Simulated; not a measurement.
# C4O4, revPBE: a self-consistent calculation at fixed positions

Program: an electronic-structure code (development build), plane waves with its own PAW datasets. The cell matches entry 1010305 of the Crystallography Open Database, at 1.000 times its volume per atom.

## Input

Lengths are in Å, energies in eV and positions fractional. Keys for the starting density, mixing and convergence are left out.

```yaml
crystal:
  lattice:
    - [5.63, 0.0, 0.0]
    - [0.0, 5.63, 0.0]
    - [0.0, 0.0, 5.63]
  atoms:
    - { symbol: C, position: [0.958, 0.958, 0.958] }
    - { symbol: C, position: [0.542, 0.042, 0.458] }
    - { symbol: C, position: [0.458, 0.542, 0.042] }
    - { symbol: C, position: [0.042, 0.458, 0.542] }
    - { symbol: O, position: [0.067, 0.067, 0.067] }
    - { symbol: O, position: [0.433, 0.933, 0.567] }
    - { symbol: O, position: [0.567, 0.433, 0.933] }
    - { symbol: O, position: [0.933, 0.567, 0.433] }
kpoints:
  mp_grid: { grid: [3, 3, 3], shift: [0.0, 0.0, 0.0] }
magnetization:
  spin_polarized: false
scf:
  occupations: { method: fermi_dirac, width: 0.0163 }
  lower_state_search: "off"
hamiltonian:
  pseudopotentials: { kind: paw }
  xc: revpbe
basis:
  ecutwfc: 420
```

## Result

- Free energy: -3275.0810 eV per cell, -409.3851 eV per atom (its zero depends on the PAW datasets)
- Energy extrapolated to zero smearing: -3275.0810 eV per cell
- Valence electrons: 40
- k-points at the start of the run: 4
- Spin: not polarised

Electrons near each atom are the smooth valence density's integral over a sphere (radii in Å: C 1.06, O 0.95). The spheres may overlap, only waves up to 11 Å⁻¹ are summed, and the values aren't ionic charges.

| Atom | Electrons |
|---|---|
| C 1 | 5.15 |
| C 2 | 5.15 |
| C 3 | 5.15 |
| C 4 | 5.15 |
| O 5 | 6.14 |
| O 6 | 6.14 |
| O 7 | 6.14 |
| O 8 | 6.14 |

Long-wave Fourier components of the smooth valence density, as its integral over the cell times exp(-iG·r), in electrons:

| h k l | d, Å | Re | Im |
|---|---|---|---|
| 0 1 1 | 3.981 | 0.00 | -4.43 |
| 0 1 -1 | 3.981 | 0.00 | -4.43 |
| 1 0 1 | 3.981 | 0.00 | -4.43 |
| 1 0 -1 | 3.981 | 0.00 | 4.43 |
| 1 1 0 | 3.981 | 0.00 | -4.43 |
| 1 -1 0 | 3.981 | 0.00 | -4.43 |
| 1 1 1 | 3.251 | 22.3 | 0.92 |
| 1 1 -1 | 3.251 | 22.3 | -0.92 |
| 1 -1 1 | 3.251 | 22.3 | -0.92 |
| 1 -1 -1 | 3.251 | 22.3 | 0.92 |
| 0 0 2 | 2.815 | 17.9 | 0.00 |
| 0 2 0 | 2.815 | 17.9 | 0.00 |
| 2 0 0 | 2.815 | 17.9 | 0.00 |
| 0 1 2 | 2.518 | 0.00 | -6.76 |

This state isn't known to be the ground state.
